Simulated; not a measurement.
# Hg4Cs4Si12, PBE: a self-consistent calculation at fixed positions

Program: an electronic-structure code (development build), plane waves with its own PAW datasets. The cell is disordered. It was generated, and needn't be a real material.

## Input

Lengths are in Å, energies in eV and positions fractional. Keys for the starting density, mixing and convergence are left out.

```yaml
crystal:
  lattice:
    - [7.270656, -0.314167, 5.754102]
    - [1.062121, 7.716102, -1.049829]
    - [-1.813442, 0.256828, 7.877696]
  atoms:
    - { symbol: Hg, position: [0.153493, 0.351387, 0.2255] }
    - { symbol: Hg, position: [0.882905, 0.204332, 0.448876] }
    - { symbol: Hg, position: [0.99315, 0.112707, 0.690247] }
    - { symbol: Hg, position: [0.377157, 0.571921, 0.038693] }
    - { symbol: Cs, position: [0.592646, 0.188446, 0.977234] }
    - { symbol: Cs, position: [0.539021, 0.001267, 0.496326] }
    - { symbol: Cs, position: [0.015142, 0.777333, 0.338348] }
    - { symbol: Cs, position: [0.870069, 0.745662, 0.893892] }
    - { symbol: Si, position: [0.561176, 0.578149, 0.207991] }
    - { symbol: Si, position: [0.854259, 0.11991, 0.143042] }
    - { symbol: Si, position: [0.562754, 0.7501, 0.784586] }
    - { symbol: Si, position: [0.714131, 0.468486, 0.67852] }
    - { symbol: Si, position: [0.239188, 0.038324, 0.05304] }
    - { symbol: Si, position: [0.101427, 0.481846, 0.973674] }
    - { symbol: Si, position: [0.378643, 0.42665, 0.729641] }
    - { symbol: Si, position: [0.200034, 0.185667, 0.822955] }
    - { symbol: Si, position: [0.668673, 0.596811, 0.440764] }
    - { symbol: Si, position: [0.110199, 0.41661, 0.614289] }
    - { symbol: Si, position: [0.250016, 0.093759, 0.378898] }
    - { symbol: Si, position: [0.400177, 0.370683, 0.411688] }
kpoints:
  mp_grid: { grid: [2, 3, 3], shift: [0.5, 0.5, 0.5] }
magnetization:
  spin_polarized: false
scf:
  occupations: { method: fermi_dirac }
  lower_state_search: "off"
hamiltonian:
  pseudopotentials: { kind: paw }
  xc: pbe
basis:
  ecutwfc: 420
```

## Result

- Free energy: -85554.2640 eV per cell, -4277.7132 eV per atom (its zero depends on the PAW datasets)
- Energy extrapolated to zero smearing: -85554.0710 eV per cell
- Valence electrons: 164
- k-points at the start of the run: 9
- Spin: not polarised

Electrons near each atom are the smooth valence density's integral over a sphere (radii in Å: Hg 1.40, Cs 1.40, Si 1.40). The spheres may overlap, only waves up to 11 Å⁻¹ are summed, and the values aren't ionic charges.

| Atom | Electrons |
|---|---|
| Hg 1 | 18.77 |
| Hg 2 | 18.74 |
| Hg 3 | 18.76 |
| Hg 4 | 18.75 |
| Cs 5 | 6.75 |
| Cs 6 | 6.75 |
| Cs 7 | 6.74 |
| Cs 8 | 6.74 |
| Si 9 | 3.16 |
| Si 10 | 2.87 |
| Si 11 | 3.10 |
| Si 12 | 3.19 |
| Si 13 | 3.09 |
| Si 14 | 3.22 |
| Si 15 | 3.29 |
| Si 16 | 3.32 |
| Si 17 | 3.13 |
| Si 18 | 3.11 |
| Si 19 | 3.11 |
| Si 20 | 3.29 |

Long-wave Fourier components of the smooth valence density, as its integral over the cell times exp(-iG·r), in electrons:

| h k l | d, Å | Re | Im |
|---|---|---|---|
| 1 0 0 | 8.377 | 23.6 | -11.1 |
| 0 1 0 | 7.784 | -7.70 | -36.5 |
| 0 0 1 | 7.242 | -2.80 | -9.00 |
| 1 0 1 | 7.226 | -40.7 | -20.1 |
| 1 1 0 | 5.851 | 15.9 | -4.82 |
| 0 1 -1 | 5.710 | -20.3 | 3.59 |
| 1 -1 0 | 5.564 | 23.7 | 48.1 |
| 1 -1 1 | 5.564 | 17.2 | 5.93 |
| 1 1 1 | 5.062 | 7.48 | 32.2 |
| 0 1 1 | 4.971 | -27.7 | 38.4 |
| 1 0 -1 | 4.589 | -7.62 | -22.4 |
| 2 0 1 | 4.577 | -19.6 | 14.4 |
| 2 0 0 | 4.189 | 18.1 | 9.87 |
| 1 1 -1 | 4.169 | -11.4 | 7.72 |

This state isn't known to be the ground state.
